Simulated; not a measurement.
# AuCrSe2, PBE +U with spin-orbit coupling: a self-consistent calculation at fixed positions

Program: an electronic-structure code (development build), plane waves with its own PAW datasets. The cell is a known structure type with other elements put in, then strained and with its atoms displaced. It was generated, and needn't be a real material.

## Input

Lengths are in Å, energies in eV and positions fractional. Keys for the starting density, mixing and convergence are left out.

```yaml
crystal:
  lattice:
    - [1.901929, 3.27824, -0.120459]
    - [-1.80205, 3.220575, -0.162382]
    - [-1.749214, 0.718806, 7.504848]
  atoms:
    - { symbol: Au, position: [0.851154, 0.306966, 0.497414] }
    - { symbol: Cr, position: [0.3277, 0.337951, 0.005888], spin: 3, spin_axis: [-0.22601, 0.09288, 0.96969] }
    - { symbol: Se, position: [0.941711, 0.123756, 0.817957] }
    - { symbol: Se, position: [0.731445, 0.550342, 0.172567] }
kpoints:
  mp_grid: { grid: [6, 6, 3], shift: [0.0, 0.5, 0.0] }
magnetization:
  noncollinear: true
  spin_orbit: true
scf:
  occupations: { method: fermi_dirac }
hamiltonian:
  pseudopotentials: { kind: paw_fr }
  xc: pbe
  hubbard:
    projectors: all-electron-ortho-atomic
    sites: [{ species: Cr, l: d, u_eff: 1.78 }]
basis:
  ecutwfc: 420
```

## Result

- Free energy: -27503.3307 eV per cell, -6875.8327 eV per atom (its zero depends on the PAW datasets)
- Energy extrapolated to zero smearing: -27503.3245 eV per cell
- Valence electrons: 65
- k-points at the start of the run: 108
- Spin: spinor wavefunctions
- Total spin moment of the cell: about (-2.9, 0.7, 0.0) μB

Electrons near each atom are the smooth valence density's integral over a sphere (radii in Å: Au 1.40, Cr 1.40, Se 1.40). The spheres may overlap, only waves up to 11 Å⁻¹ are summed, and the values aren't ionic charges. The spin moments are the program's own, under a smooth weight round each atom that overlaps its neighbours', so an atom can show some of a neighbour's spin and they needn't add up to the total.

| Atom | Electrons | Spin moment (x, y, z), μB |
|---|---|---|
| Au 1 | 17.78 | 0.02, -0.01, 0.00 |
| Cr 2 | 13.31 | -2.76, 0.65, 0.00 |
| Se 3 | 15.18 | 0.07, -0.02, 0.00 |
| Se 4 | 15.23 | 0.04, -0.01, 0.00 |

Eigenvalues of the Hubbard occupation matrices (spin and orbital together):

- Cr 2 3d: 0.05 0.07 0.07 0.26 0.30 0.54 0.55 0.98 0.98 0.98

Long-wave Fourier components of the smooth valence density, as its integral over the cell times exp(-iG·r), in electrons:

| h k l | d, Å | Re | Im |
|---|---|---|---|
| 0 0 1 | 7.550 | 8.57 | -0.36 |
| 0 0 2 | 3.775 | 9.40 | -1.22 |
| 1 1 0 | 3.247 | 10.0 | -17.7 |
| 1 0 0 | 3.216 | 12.0 | 16.7 |
| 1 0 -1 | 3.152 | -14.0 | -22.2 |
| 0 1 1 | 3.112 | 7.20 | 18.3 |
| 0 1 0 | 3.105 | -11.9 | -23.7 |
| 1 1 1 | 3.044 | -13.4 | 22.3 |
| 1 1 -1 | 2.925 | -2.56 | -0.06 |
| 1 0 1 | 2.798 | -1.63 | -0.38 |
| 0 1 2 | 2.693 | 0.14 | -0.75 |
| 0 1 -1 | 2.679 | -11.1 | -14.2 |
| 1 0 -2 | 2.675 | -8.01 | -15.7 |
| 1 1 2 | 2.531 | -7.59 | 15.4 |

This state isn't known to be the ground state.
